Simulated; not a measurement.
# Sr2FeO3, r2SCAN0: a self-consistent calculation at fixed positions

Program: an electronic-structure code (development build), plane waves with its own PAW datasets. The cell is a known structure type with other elements put in, at an estimated volume. It was generated, and needn't be a real material.

## Input

Lengths are in Å, energies in eV and positions fractional. Keys for the starting density, mixing and convergence are left out.

```yaml
crystal:
  lattice:
    - [0.0, 3.525383, 0.0]
    - [3.949146, 0.0, 0.0]
    - [1.974573, 1.762692, -6.386276]
  atoms:
    - { symbol: Sr, position: [0.355, 0.355, 0.29], spin: 0.0 }
    - { symbol: Sr, position: [0.645, 0.645, 0.71], spin: 0.0 }
    - { symbol: Fe, position: [0.0, 0.0, 0.0], spin: 4.0 }
    - { symbol: O, position: [0.0, 0.5, 0.0], spin: 0.0 }
    - { symbol: O, position: [0.16, 0.16, 0.68], spin: 0.0 }
    - { symbol: O, position: [0.84, 0.84, 0.32], spin: 0.0 }
kpoints:
  mp_grid: { grid: [5, 5, 3], shift: [0, 0, 0] }
magnetization:
  spin_polarized: true
scf:
  occupations: { method: fermi_dirac }
hamiltonian:
  pseudopotentials: { kind: paw }
  xc: r2scan0
basis:
  ecutwfc: 500
```

## Result

- Free energy: -13305.7070 eV per cell, -2217.6178 eV per atom (its zero depends on the PAW datasets)
- Energy extrapolated to zero smearing: -13305.7070 eV per cell
- Valence electrons: 54
- k-points at the start of the run: 38
- Spin: collinear
- Total spin moment of the cell: about 4.0 μB

Electrons near each atom are the smooth valence density's integral over a sphere (radii in Å: Sr 1.40, Fe 1.40, O 0.95). The spheres may overlap, only waves up to 11 Å⁻¹ are summed, and the values aren't ionic charges. The spin moments are the program's own, from other spheres that don't overlap.

| Atom | Electrons | Spin moment, μB |
|---|---|---|
| Sr 1 | 8.11 | 0.00 |
| Sr 2 | 8.11 | 0.00 |
| Fe 3 | 15.67 | 3.48 |
| O 4 | 5.80 | 0.14 |
| O 5 | 5.70 | 0.09 |
| O 6 | 5.70 | 0.09 |

Long-wave Fourier components of the smooth valence density, as its integral over the cell times exp(-iG·r), in electrons:

| h k l | d, Å | Re | Im |
|---|---|---|---|
| 0 0 1 | 6.386 | 11.3 | 0.00 |
| 0 1 0 | 3.773 | 5.74 | 0.00 |
| 0 1 1 | 3.773 | 5.74 | 0.00 |
| 1 0 0 | 3.398 | 15.7 | 0.00 |
| 1 0 1 | 3.398 | 15.7 | 0.00 |
| 0 0 2 | 3.193 | 1.45 | 0.00 |
| 0 1 2 | 2.895 | 5.83 | 0.00 |
| 0 1 -1 | 2.895 | 5.83 | 0.00 |
| 1 0 2 | 2.715 | 13.9 | 0.00 |
| 1 0 -1 | 2.715 | 13.9 | 0.00 |
| 1 1 1 | 2.630 | 22.4 | 0.00 |
| 1 -1 0 | 2.630 | 22.4 | 0.00 |
| 1 1 2 | 2.432 | 0.94 | 0.00 |
| 1 1 0 | 2.432 | 0.94 | 0.00 |

This state isn't known to be the ground state. A hybrid can settle in a wrong state on a partly filled d or f shell, so these values are doubtful.
